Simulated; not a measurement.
# Ba2Ge2Na2Co6, revPBE: a self-consistent calculation at fixed positions

Program: an electronic-structure code (development build), plane waves with its own PAW datasets. The cell is a known structure type with other elements put in, at an estimated volume. It was generated, and needn't be a real material.

## Input

Lengths are in Å, energies in eV and positions fractional. Keys for the starting density, mixing and convergence are left out.

```yaml
crystal:
  lattice:
    - [3.220457, 5.577994, 0.0]
    - [-3.220457, 5.577994, 0.0]
    - [0.0, 0.0, 6.454759]
  atoms:
    - { symbol: Ba, position: [0.6667, 0.6666, 0.25] }
    - { symbol: Ba, position: [0.3334, 0.3333, 0.75] }
    - { symbol: Ge, position: [0.3333, 0.3334, 0.25] }
    - { symbol: Ge, position: [0.6666, 0.6667, 0.75] }
    - { symbol: Na, position: [0.0, 0.0, 0.0] }
    - { symbol: Na, position: [0.0, 0.0, 0.5] }
    - { symbol: Co, position: [0.1563, 0.1562, 0.25] }
    - { symbol: Co, position: [0.8438, 0.3125, 0.75] }
    - { symbol: Co, position: [0.6875, 0.1563, 0.25] }
    - { symbol: Co, position: [0.8437, 0.8438, 0.75] }
    - { symbol: Co, position: [0.1562, 0.6875, 0.25] }
    - { symbol: Co, position: [0.3125, 0.8437, 0.75] }
kpoints:
  mp_grid: { grid: [3, 3, 3], shift: [0.0, 0.0, 0.5] }
magnetization:
  spin_polarized: false
scf:
  occupations: { method: gaussian, width: 0.0648 }
  lower_state_search: "off"
hamiltonian:
  pseudopotentials: { kind: paw }
  xc: revpbe
basis:
  ecutwfc: 420
```

## Result

- Free energy: -54248.8070 eV per cell, -4520.7339 eV per atom (its zero depends on the PAW datasets)
- Energy extrapolated to zero smearing: -54248.7813 eV per cell
- Valence electrons: 168
- k-points at the start of the run: 10
- Spin: not polarised

Electrons near each atom are the smooth valence density's integral over a sphere (radii in Å: Ba 1.40, Ge 1.40, Na 1.40, Co 1.39). The spheres may overlap, only waves up to 11 Å⁻¹ are summed, and the values aren't ionic charges.

| Atom | Electrons |
|---|---|
| Ba 1 | 7.45 |
| Ba 2 | 7.45 |
| Ge 3 | 14.37 |
| Ge 4 | 14.37 |
| Na 5 | 8.96 |
| Na 6 | 8.96 |
| Co 7 | 16.77 |
| Co 8 | 16.77 |
| Co 9 | 16.77 |
| Co 10 | 16.77 |
| Co 11 | 16.77 |
| Co 12 | 16.77 |

Long-wave Fourier components of the smooth valence density, as its integral over the cell times exp(-iG·r), in electrons:

| h k l | d, Å | Re | Im |
|---|---|---|---|
| 0 1 0 | 5.578 | 19.2 | 0.00 |
| 1 0 0 | 5.578 | 19.2 | 0.00 |
| 1 1 0 | 5.578 | 19.2 | 0.00 |
| 0 1 1 | 4.220 | -31.6 | 0.01 |
| 0 1 -1 | 4.220 | 31.6 | -0.01 |
| 1 0 1 | 4.220 | -31.6 | -0.01 |
| 1 0 -1 | 4.220 | 31.6 | 0.01 |
| 1 1 1 | 4.220 | 31.6 | 0.00 |
| 1 1 -1 | 4.220 | -31.6 | 0.00 |
| 0 0 2 | 3.227 | -92.7 | 0.00 |
| 1 -1 0 | 3.220 | 16.2 | 0.01 |
| 1 2 0 | 3.220 | 16.2 | 0.00 |
| 2 1 0 | 3.220 | 16.2 | 0.00 |
| 1 -1 1 | 2.882 | -0.03 | 0.00 |

This state isn't known to be the ground state.
